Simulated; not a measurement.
# CuS, r2SCAN with spin-orbit coupling: a self-consistent calculation at fixed positions

Program: an electronic-structure code (development build), plane waves with its own PAW datasets. The cell is a known structure type with other elements put in, at an estimated volume. It was generated, and needn't be a real material.

## Input

Lengths are in Å, energies in eV and positions fractional. Keys for the starting density, mixing and convergence are left out.

```yaml
crystal:
  lattice:
    - [0.0, 2.499582, 2.499582]
    - [2.499582, 0.0, 2.499582]
    - [2.499582, 2.499582, 0.0]
  atoms:
    - { symbol: Cu, position: [0.0, 0.0, 0.0], spin: 1, spin_axis: [0.70711, 0.70711, 0.0] }
    - { symbol: S, position: [0.5, 0.5, 0.5] }
kpoints:
  mp_grid: { grid: [6, 6, 6], shift: [0.0, 0.0, 0.0] }
magnetization:
  noncollinear: true
  spin_orbit: true
scf:
  occupations: { method: gaussian, width: 0.0107 }
hamiltonian:
  pseudopotentials: { kind: paw_fr }
  xc: r2scan
basis:
  ecutwfc: 500
```

## Result

- Free energy: -7535.3099 eV per cell, -3767.6550 eV per atom (its zero depends on the PAW datasets)
- Energy extrapolated to zero smearing: -7535.3099 eV per cell
- Valence electrons: 25
- k-points at the start of the run: 46
- Spin: spinor wavefunctions
- Total spin moment of the cell: about (0.2, 0.2, 0.0) μB

Electrons near each atom are the smooth valence density's integral over a sphere (radii in Å: Cu 1.40, S 1.32). The spheres may overlap, only waves up to 11 Å⁻¹ are summed, and the values aren't ionic charges. The spin moments are the program's own, under a smooth weight round each atom that overlaps its neighbours', so an atom can show some of a neighbour's spin and they needn't add up to the total.

| Atom | Electrons | Spin moment (x, y, z), μB |
|---|---|---|
| Cu 1 | 18.46 | 0.09, 0.09, 0.00 |
| S 2 | 5.35 | 0.05, 0.05, 0.00 |

Long-wave Fourier components of the smooth valence density, as its integral over the cell times exp(-iG·r), in electrons:

| h k l | d, Å | Re | Im |
|---|---|---|---|
| 0 0 1 | 2.886 | 11.8 | 0.00 |
| 0 1 0 | 2.886 | 11.8 | 0.00 |
| 1 0 0 | 2.886 | 11.8 | 0.00 |
| 1 1 1 | 2.886 | 11.8 | 0.00 |
| 0 1 1 | 2.500 | 15.0 | 0.00 |
| 1 0 1 | 2.500 | 15.0 | 0.00 |
| 1 1 0 | 2.500 | 15.0 | 0.00 |
| 1 2 1 | 1.768 | 10.6 | 0.00 |
| 2 1 1 | 1.768 | 10.6 | 0.00 |
| 0 1 -1 | 1.768 | 10.6 | 0.00 |
| 1 0 -1 | 1.768 | 10.6 | 0.00 |
| 1 1 2 | 1.768 | 10.6 | 0.00 |
| 1 -1 0 | 1.768 | 10.6 | 0.00 |
| 0 1 2 | 1.507 | 8.74 | 0.00 |

This state isn't known to be the ground state.
